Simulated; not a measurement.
# Se4Pr2Rb2, PBE: a self-consistent calculation at fixed positions

Program: an electronic-structure code (development build), plane waves with its own PAW datasets. The cell is strained, with displaced atoms. It was generated, and needn't be a real material.

## Input

Lengths are in Å, energies in eV and positions fractional. Keys for the starting density, mixing and convergence are left out.

```yaml
crystal:
  lattice:
    - [6.500519, 3.768399, 0.052703]
    - [-2.157703, 3.752574, -0.027132]
    - [2.239156, 1.241127, 7.785262]
  atoms:
    - { symbol: Se, position: [0.249624, 0.468108, 0.713454] }
    - { symbol: Se, position: [0.785334, 0.015569, 0.703491] }
    - { symbol: Se, position: [0.25675, 0.000629, 0.279783] }
    - { symbol: Se, position: [0.743427, 0.487897, 0.290632] }
    - { symbol: Pr, position: [0.016391, 0.493928, 0.478576] }
    - { symbol: Pr, position: [0.500539, 0.028424, 0.513953] }
    - { symbol: Rb, position: [0.990507, 0.98769, 0.994782] }
    - { symbol: Rb, position: [0.514458, 0.488735, 0.010242] }
kpoints:
  mp_grid: { grid: [3, 4, 3], shift: [0.0, 0.0, 0.5] }
magnetization:
  spin_polarized: false
scf:
  occupations: { method: fermi_dirac }
  lower_state_search: "off"
hamiltonian:
  pseudopotentials: { kind: paw }
  xc: pbe
basis:
  ecutwfc: 420
```

## Result

- Free energy: -42292.2986 eV per cell, -5286.5373 eV per atom (its zero depends on the PAW datasets)
- Energy extrapolated to zero smearing: -42291.7763 eV per cell
- Valence electrons: 108
- k-points at the start of the run: 19
- Spin: not polarised

Electrons near each atom are the smooth valence density's integral over a sphere (radii in Å: Se 1.40, Pr 1.40, Rb 1.40). The spheres may overlap, only waves up to 11 Å⁻¹ are summed, and the values aren't ionic charges.

| Atom | Electrons |
|---|---|
| Se 1 | 15.10 |
| Se 2 | 15.07 |
| Se 3 | 15.09 |
| Se 4 | 15.09 |
| Pr 5 | 10.35 |
| Pr 6 | 10.36 |
| Rb 7 | 7.49 |
| Rb 8 | 7.49 |

Long-wave Fourier components of the smooth valence density, as its integral over the cell times exp(-iG·r), in electrons:

| h k l | d, Å | Re | Im |
|---|---|---|---|
| 0 0 1 | 7.767 | -21.0 | -1.04 |
| 1 0 0 | 7.121 | 2.05 | -0.29 |
| 1 0 1 | 6.355 | -0.30 | 3.10 |
| 1 0 -1 | 4.572 | -0.74 | -2.53 |
| 0 1 0 | 4.328 | 0.12 | -6.78 |
| 1 0 2 | 3.985 | -1.67 | 4.32 |
| 0 0 2 | 3.883 | -19.2 | -1.43 |
| 0 1 -1 | 3.801 | -2.57 | 0.94 |
| 0 1 1 | 3.761 | 2.77 | 4.68 |
| 2 0 1 | 3.717 | 2.51 | 0.54 |
| 1 1 0 | 3.711 | -1.44 | 1.60 |
| 1 -1 0 | 3.687 | -0.57 | -1.52 |
| 1 -1 1 | 3.584 | -23.7 | 3.30 |
| 1 1 1 | 3.571 | -23.3 | -1.22 |

This state isn't known to be the ground state.
